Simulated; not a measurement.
# Zr8O16, r2SCAN +U: a self-consistent calculation at fixed positions

Program: an electronic-structure code (development build), plane waves with its own PAW datasets. The cell is a crystal's, with a point defect. It was generated, and needn't be a real material.

## Input

Lengths are in Å, energies in eV and positions fractional. Keys for the starting density, mixing and convergence are left out.

```yaml
crystal:
  lattice:
    - [0.0, 5.06079941, 5.06079941]
    - [5.06079941, 0.0, 5.06079941]
    - [5.06079941, 5.06079941, 0.0]
  atoms:
    - { symbol: Zr, position: [0.004307432, 0.004307432, 0.004307432] }
    - { symbol: Zr, position: [0.004307432, 0.004307432, 0.487077703] }
    - { symbol: Zr, position: [0.004307432, 0.487077703, 0.004307432] }
    - { symbol: Zr, position: [0.0, 0.5, 0.5] }
    - { symbol: Zr, position: [0.487077703, 0.004307432, 0.004307432] }
    - { symbol: Zr, position: [0.5, 0.0, 0.5] }
    - { symbol: Zr, position: [0.5, 0.5, 0.0] }
    - { symbol: Zr, position: [0.5, 0.5, 0.5] }
    - { symbol: O, position: [0.125, 0.125, 0.125] }
    - { symbol: O, position: [0.125, 0.125, 0.625] }
    - { symbol: O, position: [0.125, 0.625, 0.125] }
    - { symbol: O, position: [0.125, 0.625, 0.625] }
    - { symbol: O, position: [0.625, 0.125, 0.125] }
    - { symbol: O, position: [0.625, 0.125, 0.625] }
    - { symbol: O, position: [0.625, 0.625, 0.125] }
    - { symbol: O, position: [0.625, 0.625, 0.625] }
    - { symbol: O, position: [0.375, 0.375, 0.375] }
    - { symbol: O, position: [0.375, 0.375, 0.875] }
    - { symbol: O, position: [0.375, 0.875, 0.375] }
    - { symbol: O, position: [0.375, 0.875, 0.875] }
    - { symbol: O, position: [0.875, 0.375, 0.375] }
    - { symbol: O, position: [0.875, 0.375, 0.875] }
    - { symbol: O, position: [0.875, 0.875, 0.375] }
    - { symbol: O, position: [0.875, 0.875, 0.875], spin: 1.0 }
kpoints:
  mp_grid: { grid: [3, 3, 3], shift: [0.0, 0.0, 0.0] }
magnetization:
  spin_polarized: true
scf:
  occupations: { method: fermi_dirac }
hamiltonian:
  pseudopotentials: { kind: paw }
  xc: r2scan
  hubbard:
    projectors: all-electron-ortho-atomic
    sites: [{ species: O, l: p, u_eff: 6.16 }]
basis:
  ecutwfc: 500
total_charge: 1
```

## Result

- Free energy: -42677.1291 eV per cell, -1778.2137 eV per atom (its zero depends on the PAW datasets)
- Energy extrapolated to zero smearing: -42677.1290 eV per cell
- Valence electrons: 191
- k-points at the start of the run: 14 (the crystal's symmetry wasn't imposed)
- Spin: collinear
- Total spin moment of the cell: about 1.0 μB

Electrons near each atom are the smooth valence density's integral over a sphere (radii in Å: Zr 1.40, O 0.95). The spheres may overlap, only waves up to 11 Å⁻¹ are summed, and the values aren't ionic charges. The spin moments are the program's own, from other spheres that don't overlap.

| Atom | Electrons | Spin moment, μB |
|---|---|---|
| Zr 1 | 10.01 | 0.00 |
| Zr 2 | 10.01 | 0.00 |
| Zr 3 | 10.01 | 0.00 |
| Zr 4 | 9.98 | 0.00 |
| Zr 5 | 10.01 | 0.00 |
| Zr 6 | 9.98 | 0.00 |
| Zr 7 | 9.98 | 0.00 |
| Zr 8 | 9.98 | 0.00 |
| O 9 | 5.99 | 0.02 |
| O 10 | 5.92 | 0.00 |
| O 11 | 5.90 | 0.08 |
| O 12 | 5.92 | 0.00 |
| O 13 | 5.92 | 0.00 |
| O 14 | 5.90 | 0.08 |
| O 15 | 5.92 | 0.00 |
| O 16 | 5.93 | 0.00 |
| O 17 | 5.92 | 0.01 |
| O 18 | 5.94 | 0.00 |
| O 19 | 5.94 | 0.00 |
| O 20 | 5.94 | 0.00 |
| O 21 | 5.94 | 0.00 |
| O 22 | 5.94 | 0.00 |
| O 23 | 5.94 | 0.00 |
| O 24 | 5.64 | 0.79 |

Long-wave Fourier components of the smooth valence density, as its integral over the cell times exp(-iG·r), in electrons:

| h k l | d, Å | Re | Im |
|---|---|---|---|
| 0 0 1 | 5.844 | -0.17 | -1.61 |
| 0 1 0 | 5.844 | -0.17 | -1.61 |
| 1 0 0 | 5.844 | -0.17 | -1.61 |
| 1 1 1 | 5.844 | 0.17 | -1.61 |
| 0 1 1 | 5.061 | 0.00 | -2.10 |
| 1 0 1 | 5.061 | 0.00 | -1.96 |
| 1 1 0 | 5.061 | 0.00 | -2.10 |
| 0 1 -1 | 3.579 | -0.15 | 0.00 |
| 1 0 -1 | 3.579 | -0.31 | 0.00 |
| 1 1 2 | 3.579 | 0.15 | 0.00 |
| 1 2 1 | 3.579 | 0.31 | 0.00 |
| 1 -1 0 | 3.579 | -0.15 | 0.00 |
| 2 1 1 | 3.579 | 0.15 | 0.00 |
| 0 1 2 | 3.052 | 0.13 | -0.50 |

This state isn't known to be the ground state.
